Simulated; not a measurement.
# ReBa2O6Dy, PBE: a self-consistent calculation at fixed positions

Program: an electronic-structure code (development build), plane waves with its own PAW datasets. The cell is a known structure type with other elements put in, at an estimated volume. It was generated, and needn't be a real material.

## Input

Lengths are in Å, energies in eV and positions fractional. Keys for the starting density, mixing and convergence are left out.

```yaml
crystal:
  lattice:
    - [0.0, 5.95601369, 0.0]
    - [5.95601369, 0.0, 0.0]
    - [2.97800634, 2.97800634, -4.23005148]
  atoms:
    - { symbol: Re, position: [0.0, 0.0, 0.0] }
    - { symbol: Ba, position: [0.75, 0.25, 0.5] }
    - { symbol: Ba, position: [0.25, 0.75, 0.5] }
    - { symbol: O, position: [0.257, 0.212, 0.0] }
    - { symbol: O, position: [0.212, 0.743, 0.0] }
    - { symbol: O, position: [0.743, 0.788, 0.0] }
    - { symbol: O, position: [0.788, 0.257, 0.0] }
    - { symbol: O, position: [0.231, 0.231, 0.538] }
    - { symbol: O, position: [0.769, 0.769, 0.462] }
    - { symbol: Dy, position: [0.5, 0.5, 0.0] }
kpoints:
  mp_grid: { grid: [4, 4, 4], shift: [0.0, 0.0, 0.0] }
magnetization:
  spin_polarized: true
scf:
  occupations: { method: methfessel_paxton, width: 0.1668 }
hamiltonian:
  pseudopotentials: { kind: paw }
  xc: pbe
basis:
  ecutwfc: 420
```

## Result

- Free energy: -36788.4254 eV per cell, -3678.8425 eV per atom (its zero depends on the PAW datasets)
- Energy extrapolated to zero smearing: -36788.4256 eV per cell
- Valence electrons: 91
- k-points at the start of the run: 36 (the crystal's symmetry wasn't imposed)
- Spin: collinear
- Total spin moment of the cell: about 3.2 μB

Electrons near each atom are the smooth valence density's integral over a sphere (radii in Å: Re 1.40, Ba 1.40, O 0.95, Dy 1.40). The spheres may overlap, only waves up to 11 Å⁻¹ are summed, and the values aren't ionic charges. The spin moments are the program's own, from other spheres that don't overlap.

| Atom | Electrons | Spin moment, μB |
|---|---|---|
| Re 1 | 14.30 | -0.71 |
| Ba 2 | 7.37 | -0.01 |
| Ba 3 | 7.37 | -0.01 |
| O 4 | 5.70 | -0.02 |
| O 5 | 5.70 | -0.02 |
| O 6 | 5.70 | -0.02 |
| O 7 | 5.70 | -0.02 |
| O 8 | 5.71 | -0.02 |
| O 9 | 5.71 | -0.02 |
| Dy 10 | 18.06 | 4.72 |

Long-wave Fourier components of the smooth valence density, as its integral over the cell times exp(-iG·r), in electrons:

| h k l | d, Å | Re | Im |
|---|---|---|---|
| 0 1 0 | 4.870 | -1.37 | 0.00 |
| 1 0 0 | 4.870 | -1.37 | 0.00 |
| 0 1 1 | 4.870 | -1.37 | 0.00 |
| 1 0 1 | 4.870 | -1.37 | 0.00 |
| 0 0 1 | 4.230 | 25.7 | 0.00 |
| 1 -1 0 | 4.212 | 25.1 | 0.00 |
| 1 1 1 | 4.212 | 25.1 | 0.00 |
| 1 1 0 | 2.985 | 18.3 | 0.00 |
| 1 -1 1 | 2.985 | 18.3 | 0.00 |
| 1 -1 -1 | 2.985 | 18.3 | 0.00 |
| 1 1 2 | 2.985 | 18.3 | 0.00 |
| 0 2 1 | 2.978 | 19.3 | 0.00 |
| 2 0 1 | 2.978 | 19.3 | 0.00 |
| 0 1 -1 | 2.549 | -5.70 | 0.00 |

This state isn't known to be the ground state. An open f shell has many self-consistent states, and a run often ends in a higher one.
